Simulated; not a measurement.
# Fe4Sb, r2SCAN: a self-consistent calculation at fixed positions

Program: an electronic-structure code (development build), plane waves with its own PAW datasets. The system is an isolated atom, molecule or cluster in a periodic box.

## Input

Lengths are in Å, energies in eV and positions fractional. Keys for the starting density, mixing and convergence are left out.

```yaml
crystal:
  lattice:
    - [13.612602, 0.0, 0.0]
    - [0.0, 13.612602, 0.0]
    - [0.0, 0.0, 13.612602]
  atoms:
    - { symbol: Fe, position: [0.5, 0.347838331, 0.60547239], spin: 4 }
    - { symbol: Fe, position: [0.347838331, 0.5, 0.60547239], spin: 4 }
    - { symbol: Sb, position: [0.5, 0.5, 0.5] }
    - { symbol: Fe, position: [0.652161669, 0.5, 0.60547239], spin: 4 }
    - { symbol: Fe, position: [0.5, 0.652161669, 0.60547239], spin: 4 }
kpoints:
  mp_grid: { grid: [1, 1, 1], shift: [0.0, 0.0, 0.0] }
magnetization:
  spin_polarized: true
scf:
  occupations: { method: fermi_dirac }
hamiltonian:
  pseudopotentials: { kind: paw }
  xc: r2scan
total_charge: 1
basis:
  ecutwfc: 500
```

## Result

- Free energy: -24425.6205 eV per cell, -4885.1241 eV per atom (its zero depends on the PAW datasets)
- Energy extrapolated to zero smearing: -24425.6067 eV per cell
- Valence electrons: 78
- k-points at the start of the run: 1 (the crystal's symmetry wasn't imposed)
- Spin: collinear
- Total spin moment of the cell: about 12.1 μB

Electrons near each atom are the smooth valence density's integral over a sphere (radii in Å: Fe 1.40, Sb 1.40). The spheres may overlap, only waves up to 11 Å⁻¹ are summed, and the values aren't ionic charges. The spin moments are the program's own, from other spheres that don't overlap.

| Atom | Electrons | Spin moment, μB |
|---|---|---|
| Fe 1 | 14.98 | 2.94 |
| Fe 2 | 14.99 | 2.93 |
| Sb 3 | 13.28 | -0.12 |
| Fe 4 | 14.99 | 2.93 |
| Fe 5 | 14.98 | 2.94 |

Long-wave Fourier components of the smooth valence density, as its integral over the cell times exp(-iG·r), in electrons:

| h k l | d, Å | Re | Im |
|---|---|---|---|
| 0 0 1 | 13.613 | -63.3 | 37.9 |
| 0 1 0 | 13.613 | -63.5 | 0.00 |
| 1 0 0 | 13.613 | -63.5 | 0.00 |
| 0 1 1 | 9.626 | 52.0 | -29.5 |
| 0 1 -1 | 9.626 | 52.0 | 29.5 |
| 1 0 1 | 9.626 | 52.0 | -29.6 |
| 1 0 -1 | 9.626 | 52.0 | 29.6 |
| 1 1 0 | 9.626 | 49.6 | 0.00 |
| 1 -1 0 | 9.626 | 49.6 | 0.00 |
| 1 1 1 | 7.859 | -41.1 | 21.4 |
| 1 1 -1 | 7.859 | -41.1 | -21.4 |
| 1 -1 1 | 7.859 | -41.1 | 21.4 |
| 1 -1 -1 | 7.859 | -41.1 | -21.4 |
| 0 0 2 | 6.806 | 27.7 | -56.8 |

A later search on this cell and these settings reached a state 23 meV per atom lower, so the state above isn't the ground state.
